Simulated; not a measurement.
# Dy4SmGe4Ni2, a composed functional: a self-consistent calculation at fixed positions

Program: an electronic-structure code (development build), plane waves with its own PAW datasets. The cell is a known structure type with other elements put in, at an estimated volume. It was generated, and needn't be a real material.

## Input

Lengths are in Å, energies in eV and positions fractional. Keys for the starting density, mixing and convergence are left out.

```yaml
crystal:
  lattice:
    - [0.0, 4.237703, 0.0]
    - [7.737943, -2.118851, 0.0]
    - [2.245639, 0.0, -6.677022]
  atoms:
    - { symbol: Dy, position: [0.40878, 0.81756, 0.38929] }
    - { symbol: Dy, position: [0.59122, 0.18244, 0.61071] }
    - { symbol: Dy, position: [0.3448, 0.6896, 0.93761] }
    - { symbol: Dy, position: [0.6552, 0.3104, 0.06239] }
    - { symbol: Sm, position: [0.0, 0.0, 0.0] }
    - { symbol: Ge, position: [0.2033, 0.4066, 0.72985] }
    - { symbol: Ge, position: [0.7967, 0.5934, 0.27015] }
    - { symbol: Ge, position: [0.06439, 0.12878, 0.33834] }
    - { symbol: Ge, position: [0.93561, 0.87122, 0.66166] }
    - { symbol: Ni, position: [0.21682, 0.43364, 0.3568] }
    - { symbol: Ni, position: [0.78318, 0.56636, 0.6432] }
kpoints:
  mp_grid: { grid: [5, 3, 3], shift: [0.0, 0.0, 0.5] }
magnetization:
  spin_polarized: false
scf:
  occupations: { method: gaussian, width: 0.0852 }
  lower_state_search: "off"
hamiltonian:
  pseudopotentials: { kind: paw }
  xc: { exchange: rpw86, correlation: pbe }
basis:
  ecutwfc: 420
```

## Result

- Free energy: -80015.5008 eV per cell, -7274.1364 eV per atom (its zero depends on the PAW datasets)
- Energy extrapolated to zero smearing: -80015.3319 eV per cell
- Valence electrons: 188
- k-points at the start of the run: 23
- Spin: not polarised

Electrons near each atom are the smooth valence density's integral over a sphere (radii in Å: Dy 1.40, Sm 1.40, Ge 1.40, Ni 1.38). The spheres may overlap, only waves up to 11 Å⁻¹ are summed, and the values aren't ionic charges.

| Atom | Electrons |
|---|---|
| Dy 1 | 17.98 |
| Dy 2 | 17.98 |
| Dy 3 | 17.98 |
| Dy 4 | 17.98 |
| Sm 5 | 13.87 |
| Ge 6 | 13.19 |
| Ge 7 | 13.19 |
| Ge 8 | 13.29 |
| Ge 9 | 13.29 |
| Ni 10 | 17.76 |
| Ni 11 | 17.76 |

Long-wave Fourier components of the smooth valence density, as its integral over the cell times exp(-iG·r), in electrons:

| h k l | d, Å | Re | Im |
|---|---|---|---|
| 0 1 0 | 7.334 | -19.3 | 0.00 |
| 0 0 1 | 6.677 | -18.4 | 0.00 |
| 0 1 1 | 5.976 | -1.42 | 0.00 |
| 0 1 -1 | 4.302 | 7.12 | 0.00 |
| 1 0 0 | 4.071 | 2.19 | 0.00 |
| 1 -1 0 | 4.071 | 2.20 | 0.00 |
| 0 2 1 | 3.760 | -6.82 | 0.00 |
| 0 2 0 | 3.667 | -2.34 | 0.00 |
| 1 0 1 | 3.621 | -11.5 | 0.00 |
| 1 -1 -1 | 3.621 | -11.5 | 0.00 |
| 0 1 2 | 3.486 | 0.07 | 0.00 |
| 1 0 -1 | 3.347 | 8.72 | 0.00 |
| 1 -1 1 | 3.347 | 8.76 | 0.00 |
| 0 0 2 | 3.338 | -2.19 | 0.00 |

This state isn't known to be the ground state.
